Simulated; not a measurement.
# CoScO3, a composed functional: a self-consistent calculation at fixed positions

Program: an electronic-structure code (development build), plane waves with its own PAW datasets. The cell is a known structure type with other elements put in, then strained and with its atoms displaced. It was generated, and needn't be a real material.

## Input

Lengths are in Å, energies in eV and positions fractional. Keys for the starting density, mixing and convergence are left out.

```yaml
crystal:
  lattice:
    - [3.511645, -0.00822, 0.023536]
    - [-0.00822, 3.568408, 0.053819]
    - [0.023536, 0.053819, 3.643188]
  atoms:
    - { symbol: Co, position: [0.492075, 0.508042, 0.475487], spin: 3.0 }
    - { symbol: Sc, position: [0.998686, 0.939127, 0.933768] }
    - { symbol: O, position: [0.529522, 0.483927, 0.023516] }
    - { symbol: O, position: [0.02794, 0.479067, 0.486447] }
    - { symbol: O, position: [0.522371, 0.974575, 0.519821] }
kpoints:
  mp_grid: { grid: [3, 3, 3], shift: [0, 0, 0] }
magnetization:
  spin_polarized: true
scf:
  occupations: { method: fermi_dirac }
hamiltonian:
  pseudopotentials: { kind: paw }
  xc:
    exchange: pbe
    correlation: pbe
    exx: { coeff: 0.229, omega: 0.23 }
basis:
  ecutwfc: 420
```

## Result

The hybrid ran on the mesh above. Its free energy and density were then corrected to a 5×5×5 mesh, by adding the change that a PBE run showed between the two meshes.

- Free energy: -8963.1540 eV per cell, -1792.6308 eV per atom (its zero depends on the PAW datasets)
- Valence electrons: 46
- k-points at the start of the run: 14
- Spin: collinear, with every site's spin moment under 0.01 μB

Electrons near each atom are the smooth valence density's integral over a sphere (radii in Å: Co 1.39, Sc 1.40, O 0.95). The spheres may overlap, only waves up to 11 Å⁻¹ are summed, and the values aren't ionic charges.

| Atom | Electrons |
|---|---|
| Co 1 | 19.90 |
| Sc 2 | 9.30 |
| O 3 | 5.87 |
| O 4 | 5.93 |
| O 5 | 5.89 |

Long-wave Fourier components of the smooth valence density, as the integral over the cell of the density times exp(-iG·r), in electrons:

| h k l | d, Å | Re | Im |
|---|---|---|---|
| 0 0 1 | 3.642 | -11.9 | 0.33 |
| 0 1 0 | 3.567 | -11.8 | 2.98 |
| 1 0 0 | 3.511 | -11.2 | 0.16 |
| 0 1 1 | 2.587 | 11.0 | 6.06 |
| 1 0 1 | 2.545 | 12.0 | 5.19 |
| 1 0 -1 | 2.511 | 12.2 | -2.16 |
| 0 1 -1 | 2.511 | 12.6 | -4.43 |
| 1 -1 0 | 2.509 | 12.3 | 0.49 |
| 1 1 0 | 2.496 | 12.1 | 1.77 |
| 1 1 1 | 2.089 | 2.74 | 0.58 |
| 1 -1 -1 | 2.077 | 2.42 | -4.75 |
| 1 -1 1 | 2.055 | 3.56 | -5.69 |
| 1 1 -1 | 2.030 | 3.80 | 1.67 |
| 0 0 2 | 1.821 | 18.4 | 4.27 |

This state isn't known to be the ground state. A hybrid can settle in a wrong state on a partly filled d or f shell, so these values are doubtful.
